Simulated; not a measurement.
# Te6Rb2Hf2Ag2, PBE: a self-consistent calculation at fixed positions

Program: an electronic-structure code (development build), plane waves with its own PAW datasets. The cell is disordered. It was generated, and needn't be a real material.

## Input

Lengths are in Å, energies in eV and positions fractional. Keys for the starting density, mixing and convergence are left out.

```yaml
crystal:
  lattice:
    - [6.852597, 1.144128, 1.014926]
    - [0.17193, 7.790096, -0.34098]
    - [-0.385836, -0.823024, 7.484654]
  atoms:
    - { symbol: Te, position: [0.009866, 0.386073, 0.331717] }
    - { symbol: Te, position: [0.97319, 0.621097, 0.682219] }
    - { symbol: Rb, position: [0.575951, 0.893155, 0.567982] }
    - { symbol: Rb, position: [0.997124, 0.163784, 0.739541] }
    - { symbol: Te, position: [0.789265, 0.960308, 0.062525] }
    - { symbol: Te, position: [0.504461, 0.231194, 0.926533] }
    - { symbol: Hf, position: [0.241246, 0.949487, 0.08748] }
    - { symbol: Hf, position: [0.627317, 0.604039, 0.99549] }
    - { symbol: Te, position: [0.306211, 0.612784, 0.353569] }
    - { symbol: Te, position: [0.645349, 0.44816, 0.577326] }
    - { symbol: Ag, position: [0.151044, 0.517448, 0.003245] }
    - { symbol: Ag, position: [0.455121, 0.22623, 0.317967] }
kpoints:
  mp_grid: { grid: [3, 3, 3], shift: [0.5, 0.5, 0.0] }
magnetization:
  spin_polarized: false
scf:
  occupations: { method: fermi_dirac }
  lower_state_search: "off"
hamiltonian:
  pseudopotentials: { kind: paw }
  xc: pbe
basis:
  ecutwfc: 420
```

## Result

- Free energy: -95036.4501 eV per cell, -7919.7042 eV per atom (its zero depends on the PAW datasets)
- Energy extrapolated to zero smearing: -95036.2959 eV per cell
- Valence electrons: 204
- k-points at the start of the run: 14
- Spin: not polarised

Electrons near each atom are the smooth valence density's integral over a sphere (radii in Å: Te 1.40, Rb 1.40, Hf 1.40, Ag 1.40). The spheres may overlap, only waves up to 11 Å⁻¹ are summed, and the values aren't ionic charges.

| Atom | Electrons |
|---|---|
| Te 1 | 14.03 |
| Te 2 | 14.08 |
| Rb 3 | 7.49 |
| Rb 4 | 7.49 |
| Te 5 | 14.05 |
| Te 6 | 14.09 |
| Hf 7 | 23.56 |
| Hf 8 | 23.59 |
| Te 9 | 14.05 |
| Te 10 | 14.10 |
| Ag 11 | 17.94 |
| Ag 12 | 17.97 |

Long-wave Fourier components of the smooth valence density, as its integral over the cell times exp(-iG·r), in electrons:

| h k l | d, Å | Re | Im |
|---|---|---|---|
| 0 1 0 | 7.563 | -31.7 | -0.74 |
| 0 0 1 | 7.408 | 39.0 | -20.7 |
| 1 0 0 | 6.870 | -17.2 | -8.49 |
| 0 1 -1 | 5.810 | 25.3 | 25.4 |
| 1 1 0 | 5.656 | -7.54 | 4.47 |
| 1 0 1 | 5.327 | -34.8 | 3.06 |
| 0 1 1 | 4.892 | 9.10 | 4.81 |
| 1 0 -1 | 4.791 | 25.6 | -17.3 |
| 1 -1 0 | 4.659 | -4.93 | -19.2 |
| 1 1 -1 | 4.585 | -1.83 | -0.77 |
| 1 1 1 | 4.411 | 5.20 | -5.13 |
| 1 -1 1 | 4.301 | 25.2 | 1.51 |
| 0 2 0 | 3.781 | 31.2 | -15.9 |
| 0 0 2 | 3.704 | 36.1 | -6.87 |

This state isn't known to be the ground state.
